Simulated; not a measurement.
# GdS, PBE: a self-consistent calculation at fixed positions

Program: an electronic-structure code (development build), plane waves with its own PAW datasets. The cell is a known structure type with other elements put in, then strained and with its atoms displaced. It was generated, and needn't be a real material.

## Input

Lengths are in Å, energies in eV and positions fractional. Keys for the starting density, mixing and convergence are left out.

```yaml
crystal:
  lattice:
    - [0.048921, 2.812575, 2.87066]
    - [2.846756, 0.024174, 2.895407]
    - [2.857367, 2.847934, 0.013563]
  atoms:
    - { symbol: Gd, position: [0.071564, 0.026722, 0.957644] }
    - { symbol: S, position: [0.473551, 0.482039, 0.563106] }
kpoints:
  mp_grid: { grid: [6, 6, 6], shift: [0.0, 0.0, 0.0] }
magnetization:
  spin_polarized: false
scf:
  occupations: { method: fermi_dirac }
  lower_state_search: "off"
hamiltonian:
  pseudopotentials: { kind: paw }
  xc: pbe
basis:
  ecutwfc: 420
```

## Result

- Free energy: -10231.2810 eV per cell, -5115.6405 eV per atom (its zero depends on the PAW datasets)
- Energy extrapolated to zero smearing: -10230.8742 eV per cell
- Valence electrons: 24
- k-points at the start of the run: 112
- Spin: not polarised

Electrons near each atom are the smooth valence density's integral over a sphere (radii in Å: Gd 1.40, S 1.32). The spheres may overlap, only waves up to 11 Å⁻¹ are summed, and the values aren't ionic charges.

| Atom | Electrons |
|---|---|
| Gd 1 | 15.98 |
| S 2 | 5.51 |

Long-wave Fourier components of the smooth valence density, as its integral over the cell times exp(-iG·r), in electrons:

| h k l | d, Å | Re | Im |
|---|---|---|---|
| 1 1 1 | 3.313 | 7.61 | -3.58 |
| 0 0 1 | 3.292 | 8.13 | 4.24 |
| 0 1 0 | 3.275 | 8.11 | -2.26 |
| 1 0 0 | 3.237 | 7.14 | -5.43 |
| 1 1 0 | 2.876 | 10.7 | -5.19 |
| 0 1 1 | 2.827 | 12.3 | 0.30 |
| 1 0 1 | 2.818 | 12.2 | -2.37 |
| 1 2 1 | 2.030 | 6.72 | -3.36 |
| 1 1 2 | 2.017 | 7.43 | -0.99 |
| 0 1 -1 | 2.017 | 6.81 | -2.41 |
| 2 1 1 | 2.009 | 5.45 | -4.74 |
| 1 0 -1 | 2.003 | 5.68 | -3.92 |
| 1 -1 0 | 1.975 | 7.01 | -1.77 |
| 2 2 1 | 1.736 | 2.71 | -4.33 |

This state isn't known to be the ground state.
